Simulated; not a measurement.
# AuCrS2, HSE06: a self-consistent calculation at fixed positions

Program: an electronic-structure code (development build), plane waves with its own PAW datasets. The cell is strained, with displaced atoms. It was generated, and needn't be a real material.

## Input

Lengths are in Å, energies in eV and positions fractional. Keys for the starting density, mixing and convergence are left out.

```yaml
crystal:
  lattice:
    - [1.692092, 2.92496, 0.002851]
    - [-1.690544, 2.924066, 0.002147]
    - [-1.689613, 0.980316, 6.945683]
  atoms:
    - { symbol: Au, position: [0.75013, 0.335309, 0.50836], spin: 0.0 }
    - { symbol: Cr, position: [0.339798, 0.349399, 0.991994], spin: 3.0 }
    - { symbol: S, position: [0.948481, 0.134274, 0.80945], spin: 0.0 }
    - { symbol: S, position: [0.729997, 0.55757, 0.199748], spin: 0.0 }
kpoints:
  mp_grid: { grid: [6, 6, 3], shift: [0, 0, 0] }
magnetization:
  spin_polarized: true
scf:
  occupations: { method: fermi_dirac }
hamiltonian:
  pseudopotentials: { kind: paw }
  xc: hse06
basis:
  ecutwfc: 420
```

## Result

- Free energy: -18336.1721 eV per cell, -4584.0430 eV per atom (its zero depends on the PAW datasets)
- Energy extrapolated to zero smearing: -18336.1721 eV per cell
- Valence electrons: 45
- k-points at the start of the run: 56
- Spin: collinear
- Total spin moment of the cell: about 3.0 μB

Electrons near each atom are the smooth valence density's integral over a sphere (radii in Å: Au 1.40, Cr 1.40, S 1.32). The spheres may overlap, only waves up to 11 Å⁻¹ are summed, and the values aren't ionic charges. The spin moments are the program's own, from other spheres that don't overlap.

| Atom | Electrons | Spin moment, μB |
|---|---|---|
| Au 1 | 18.22 | -0.01 |
| Cr 2 | 13.55 | 2.74 |
| S 3 | 5.89 | -0.06 |
| S 4 | 5.71 | -0.05 |

Long-wave Fourier components of the smooth valence density, as its integral over the cell times exp(-iG·r), in electrons:

| h k l | d, Å | Re | Im |
|---|---|---|---|
| 0 0 1 | 6.945 | -0.95 | 1.42 |
| 0 0 2 | 3.473 | 18.2 | -0.09 |
| 1 0 0 | 2.901 | -2.82 | 6.86 |
| 0 1 1 | 2.899 | 3.77 | 5.08 |
| 1 1 0 | 2.895 | 7.90 | -0.95 |
| 1 0 -1 | 2.819 | -5.39 | -19.7 |
| 0 1 0 | 2.818 | -11.5 | -17.7 |
| 1 1 1 | 2.817 | -13.4 | 15.6 |
| 1 0 1 | 2.554 | -2.85 | -14.5 |
| 0 1 2 | 2.553 | -8.24 | -12.7 |
| 1 1 -1 | 2.548 | -10.1 | 9.61 |
| 1 1 2 | 2.396 | 2.64 | 4.39 |
| 0 1 -1 | 2.395 | -2.34 | -0.61 |
| 1 0 -2 | 2.395 | -7.35 | 0.21 |

This state isn't known to be the ground state. A hybrid can settle in a wrong state on a partly filled d or f shell, so these values are doubtful.
